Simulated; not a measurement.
# O12Ru2Ba4Ho2, PBE: a self-consistent calculation at fixed positions

Program: an electronic-structure code (development build), plane waves with its own PAW datasets. The cell is a slab in vacuum. It was generated, and needn't be a real material.

## Input

Lengths are in Å, energies in eV and positions fractional. Keys for the starting density, mixing and convergence are left out.

```yaml
crystal:
  lattice:
    - [5.983028, 0.0, 0.0]
    - [2.95222, 5.165269, 0.0]
    - [0.0, 0.0, 22.496105]
  atoms:
    - { symbol: O, position: [0.132647, 0.131041, 0.071679] }
    - { symbol: O, position: [0.785057, 0.808249, 0.292921] }
    - { symbol: O, position: [0.11699, 0.647081, 0.075176] }
    - { symbol: O, position: [0.767128, 0.341654, 0.295444] }
    - { symbol: O, position: [0.465238, 0.484858, 0.197788] }
    - { symbol: O, position: [0.139116, 0.180103, 0.409416] }
    - { symbol: O, position: [0.463513, 0.932108, 0.193559] }
    - { symbol: O, position: [0.107945, 0.623878, 0.409567] }
    - { symbol: O, position: [0.922689, 0.493155, 0.19474] }
    - { symbol: O, position: [0.591131, 0.159352, 0.410487] }
    - { symbol: O, position: [0.660493, 0.1169, 0.080748] }
    - { symbol: O, position: [0.307516, 0.785231, 0.296681] }
    - { symbol: Ru, position: [0.967351, 0.968909, 0.026869] }
    - { symbol: Ru, position: [0.620428, 0.63198, 0.249944] }
    - { symbol: Ba, position: [0.637304, 0.624973, 0.084824] }
    - { symbol: Ba, position: [0.308193, 0.291437, 0.29684] }
    - { symbol: Ba, position: [0.958739, 0.97054, 0.190482] }
    - { symbol: Ba, position: [0.616856, 0.653111, 0.406139] }
    - { symbol: Ho, position: [0.301075, 0.279678, 0.128801] }
    - { symbol: Ho, position: [0.960234, 0.96551, 0.348562] }
kpoints:
  mp_grid: { grid: [4, 4, 1], shift: [0.5, 0.0, 0.0] }
magnetization:
  spin_polarized: false
scf:
  occupations: { method: fermi_dirac }
  lower_state_search: "off"
hamiltonian:
  pseudopotentials: { kind: paw }
  xc: pbe
basis:
  ecutwfc: 420
```

## Result

- Free energy: -65005.3401 eV per cell, -3250.2670 eV per atom (its zero depends on the PAW datasets)
- Energy extrapolated to zero smearing: -65004.5737 eV per cell
- Valence electrons: 186
- k-points at the start of the run: 8
- Spin: not polarised

Electrons near each atom are the smooth valence density's integral over a sphere (radii in Å: O 0.95, Ru 1.40, Ba 1.40, Ho 1.40). The spheres may overlap, only waves up to 11 Å⁻¹ are summed, and the values aren't ionic charges.

| Atom | Electrons |
|---|---|
| O 1 | 5.64 |
| O 2 | 5.66 |
| O 3 | 5.59 |
| O 4 | 5.72 |
| O 5 | 5.63 |
| O 6 | 5.35 |
| O 7 | 5.63 |
| O 8 | 5.40 |
| O 9 | 5.61 |
| O 10 | 5.38 |
| O 11 | 5.62 |
| O 12 | 5.69 |
| Ru 13 | 15.16 |
| Ru 14 | 16.00 |
| Ba 15 | 7.33 |
| Ba 16 | 7.36 |
| Ba 17 | 7.35 |
| Ba 18 | 7.31 |
| Ho 19 | 19.18 |
| Ho 20 | 19.19 |

Long-wave Fourier components of the smooth valence density, as its integral over the cell times exp(-iG·r), in electrons:

| h k l | d, Å | Re | Im |
|---|---|---|---|
| 0 0 1 | 22.496 | 20.6 | -131 |
| 0 0 2 | 11.248 | -25.6 | -7.00 |
| 0 0 3 | 7.499 | 19.5 | -32.2 |
| 0 0 4 | 5.624 | -19.6 | -19.8 |
| 1 0 0 | 5.194 | 11.9 | 1.95 |
| 0 1 0 | 5.165 | 14.6 | 1.57 |
| 1 1 0 | 5.160 | 9.78 | 6.12 |
| 1 0 1 | 5.061 | 5.47 | -8.09 |
| 1 0 -1 | 5.061 | -1.15 | -9.23 |
| 0 1 1 | 5.034 | 6.71 | -11.1 |
| 0 1 -1 | 5.034 | -0.11 | -6.58 |
| 1 1 1 | 5.030 | -4.83 | 2.61 |
| 1 1 -1 | 5.030 | -1.67 | 7.50 |
| 1 0 2 | 4.716 | 3.30 | 4.99 |

This state isn't known to be the ground state.
